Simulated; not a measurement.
# TmSnNi4, PBE: a self-consistent calculation at fixed positions

Program: an electronic-structure code (development build), plane waves with its own PAW datasets. The cell is a known structure type with other elements put in, then strained and with its atoms displaced. It was generated, and needn't be a real material.

## Input

Lengths are in Å, energies in eV and positions fractional. Keys for the starting density, mixing and convergence are left out.

```yaml
crystal:
  lattice:
    - [-0.016457, 3.664055, 3.779732]
    - [3.426224, 0.116068, 3.647207]
    - [3.388363, 3.49367, 0.153928]
  atoms:
    - { symbol: Tm, position: [0.762616, 0.773937, 0.725476] }
    - { symbol: Sn, position: [0.998098, 0.986149, 0.005771] }
    - { symbol: Ni, position: [0.363829, 0.369896, 0.402738] }
    - { symbol: Ni, position: [0.895837, 0.363625, 0.353766] }
    - { symbol: Ni, position: [0.368074, 0.374026, 0.8862] }
    - { symbol: Ni, position: [0.374693, 0.867969, 0.379486] }
kpoints:
  mp_grid: { grid: [4, 5, 5], shift: [0.0, 0.0, 0.5] }
magnetization:
  spin_polarized: false
scf:
  occupations: { method: fermi_dirac }
  lower_state_search: "off"
hamiltonian:
  pseudopotentials: { kind: paw }
  xc: pbe
basis:
  ecutwfc: 420
```

## Result

- Free energy: -42296.1086 eV per cell, -7049.3514 eV per atom (its zero depends on the PAW datasets)
- Energy extrapolated to zero smearing: -42295.8549 eV per cell
- Valence electrons: 109
- k-points at the start of the run: 51
- Spin: not polarised

Electrons near each atom are the smooth valence density's integral over a sphere (radii in Å: Tm 1.40, Sn 1.40, Ni 1.38). The spheres may overlap, only waves up to 11 Å⁻¹ are summed, and the values aren't ionic charges.

| Atom | Electrons |
|---|---|
| Tm 1 | 21.09 |
| Sn 2 | 12.29 |
| Ni 3 | 17.78 |
| Ni 4 | 17.78 |
| Ni 5 | 17.85 |
| Ni 6 | 17.82 |

Long-wave Fourier components of the smooth valence density, as its integral over the cell times exp(-iG·r), in electrons:

| h k l | d, Å | Re | Im |
|---|---|---|---|
| 1 0 0 | 4.182 | -7.50 | -6.05 |
| 1 1 1 | 4.154 | -14.6 | 2.49 |
| 0 1 0 | 3.988 | -8.16 | -3.43 |
| 0 0 1 | 3.929 | -14.1 | -3.78 |
| 1 1 0 | 3.628 | -10.0 | 4.87 |
| 1 0 1 | 3.512 | -6.33 | -1.59 |
| 0 1 1 | 3.415 | -9.48 | -0.04 |
| 2 1 1 | 2.631 | 21.5 | -0.41 |
| 1 2 1 | 2.495 | 20.2 | -0.78 |
| 1 0 -1 | 2.478 | 20.4 | 2.27 |
| 1 -1 0 | 2.468 | 20.8 | 4.38 |
| 1 1 2 | 2.429 | 20.4 | 7.67 |
| 0 1 -1 | 2.428 | 19.4 | -3.35 |
| 2 2 1 | 2.219 | 25.1 | 29.8 |

This state isn't known to be the ground state.
